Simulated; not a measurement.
# Si2LaCu2, PBE: a self-consistent calculation at fixed positions

Program: an electronic-structure code (development build), plane waves with its own PAW datasets. The cell is a known structure type with other elements put in, then strained and with its atoms displaced. It was generated, and needn't be a real material.

## Input

Lengths are in Å, energies in eV and positions fractional. Keys for the starting density, mixing and convergence are left out.

```yaml
crystal:
  lattice:
    - [-0.009229, 4.262197, -0.006164]
    - [4.269938, -0.009229, 0.113009]
    - [1.990492, 2.134112, -5.187782]
  atoms:
    - { symbol: Si, position: [0.38769, 0.382567, 0.218227] }
    - { symbol: Si, position: [0.613912, 0.613511, 0.771467] }
    - { symbol: La, position: [0.016689, 0.994179, 0.986466] }
    - { symbol: Cu, position: [0.767986, 0.257065, 0.497525] }
    - { symbol: Cu, position: [0.250472, 0.72907, 0.499454] }
kpoints:
  mp_grid: { grid: [5, 5, 4], shift: [0.5, 0.0, 0.5] }
magnetization:
  spin_polarized: false
scf:
  occupations: { method: fermi_dirac, width: 0.0753 }
  lower_state_search: "off"
hamiltonian:
  pseudopotentials: { kind: paw }
  xc: pbe
basis:
  ecutwfc: 420
```

## Result

- Free energy: -20774.5572 eV per cell, -4154.9114 eV per atom (its zero depends on the PAW datasets)
- Energy extrapolated to zero smearing: -20774.5471 eV per cell
- Valence electrons: 57
- k-points at the start of the run: 50
- Spin: not polarised

Electrons near each atom are the smooth valence density's integral over a sphere (radii in Å: Si 1.40, La 1.40, Cu 1.40). The spheres may overlap, only waves up to 11 Å⁻¹ are summed, and the values aren't ionic charges.

| Atom | Electrons |
|---|---|
| Si 1 | 3.40 |
| Si 2 | 3.44 |
| La 3 | 8.18 |
| Cu 4 | 18.50 |
| Cu 5 | 18.50 |

Long-wave Fourier components of the smooth valence density, as its integral over the cell times exp(-iG·r), in electrons:

| h k l | d, Å | Re | Im |
|---|---|---|---|
| 0 0 1 | 5.236 | -26.0 | 0.35 |
| 0 1 0 | 4.026 | 0.12 | 0.06 |
| 1 0 1 | 3.951 | 1.27 | -0.13 |
| 1 0 0 | 3.944 | 4.64 | -0.71 |
| 0 1 1 | 3.879 | 5.38 | 0.71 |
| 1 -1 0 | 3.021 | -23.0 | 2.38 |
| 1 1 1 | 3.009 | -22.8 | 0.30 |
| 0 1 -1 | 2.774 | 6.96 | -0.10 |
| 1 0 2 | 2.704 | 5.18 | 0.21 |
| 1 0 -1 | 2.697 | 2.25 | -0.53 |
| 1 -1 1 | 2.663 | 30.7 | -2.70 |
| 1 1 0 | 2.650 | 30.4 | -0.60 |
| 0 1 2 | 2.634 | 1.56 | 0.55 |
| 0 0 2 | 2.618 | 28.9 | 0.95 |

This state isn't known to be the ground state.
